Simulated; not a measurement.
# Hf4C2Se2, a composed functional: a self-consistent calculation at fixed positions

Program: an electronic-structure code (development build), plane waves with its own PAW datasets. The cell is a known structure type with other elements put in, at an estimated volume. It was generated, and needn't be a real material.

## Input

Lengths are in Å, energies in eV and positions fractional. Keys for the starting density, mixing and convergence are left out.

```yaml
crystal:
  lattice:
    - [1.737441, 3.009335, 0.0]
    - [-1.737441, 3.009335, 0.0]
    - [0.0, 0.0, 12.124201]
  atoms:
    - { symbol: Hf, position: [0.33333, 0.33334, 0.099] }
    - { symbol: Hf, position: [0.66666, 0.66667, 0.599] }
    - { symbol: Hf, position: [0.33333, 0.33334, 0.401] }
    - { symbol: Hf, position: [0.66667, 0.66667, 0.901] }
    - { symbol: C, position: [0.0, 0.0, 0.0] }
    - { symbol: C, position: [0.0, 0.0, 0.5] }
    - { symbol: Se, position: [0.66667, 0.66666, 0.25] }
    - { symbol: Se, position: [0.33334, 0.33333, 0.75] }
kpoints:
  mp_grid: { grid: [6, 6, 2], shift: [0.0, 0.0, 0.0] }
magnetization:
  spin_polarized: false
scf:
  occupations: { method: fermi_dirac }
  lower_state_search: "off"
hamiltonian:
  pseudopotentials: { kind: paw }
  xc: { exchange: pbe, correlation: pbe }
basis:
  ecutwfc: 420
```

## Result

- Free energy: -74334.5464 eV per cell, -9291.8183 eV per atom (its zero depends on the PAW datasets)
- Energy extrapolated to zero smearing: -74334.5284 eV per cell
- Valence electrons: 144
- k-points at the start of the run: 14
- Spin: not polarised

Electrons near each atom are the smooth valence density's integral over a sphere (radii in Å: Hf 1.40, C 1.06, Se 1.40). The spheres may overlap, only waves up to 11 Å⁻¹ are summed, and the values aren't ionic charges.

| Atom | Electrons |
|---|---|
| Hf 1 | 24.18 |
| Hf 2 | 24.18 |
| Hf 3 | 24.18 |
| Hf 4 | 24.18 |
| C 5 | 3.84 |
| C 6 | 3.84 |
| Se 7 | 15.39 |
| Se 8 | 15.39 |

Long-wave Fourier components of the smooth valence density, as its integral over the cell times exp(-iG·r), in electrons:

| h k l | d, Å | Re | Im |
|---|---|---|---|
| 0 0 2 | 6.062 | 8.27 | 0.00 |
| 0 0 4 | 3.031 | -28.6 | 0.00 |
| 0 1 0 | 3.009 | -40.9 | 0.00 |
| 1 0 0 | 3.009 | -40.9 | 0.00 |
| 1 1 0 | 3.009 | -40.9 | 0.00 |
| 0 1 1 | 2.921 | -15.9 | 0.00 |
| 0 1 -1 | 2.921 | 15.9 | 0.00 |
| 1 0 1 | 2.921 | -15.9 | 0.00 |
| 1 0 -1 | 2.921 | 15.9 | 0.00 |
| 1 1 1 | 2.921 | 15.9 | 0.00 |
| 1 1 -1 | 2.921 | -15.9 | 0.00 |
| 0 1 2 | 2.696 | 3.99 | 0.00 |
| 0 1 -2 | 2.696 | 3.99 | 0.00 |
| 1 0 2 | 2.696 | 3.99 | 0.00 |

This state isn't known to be the ground state.
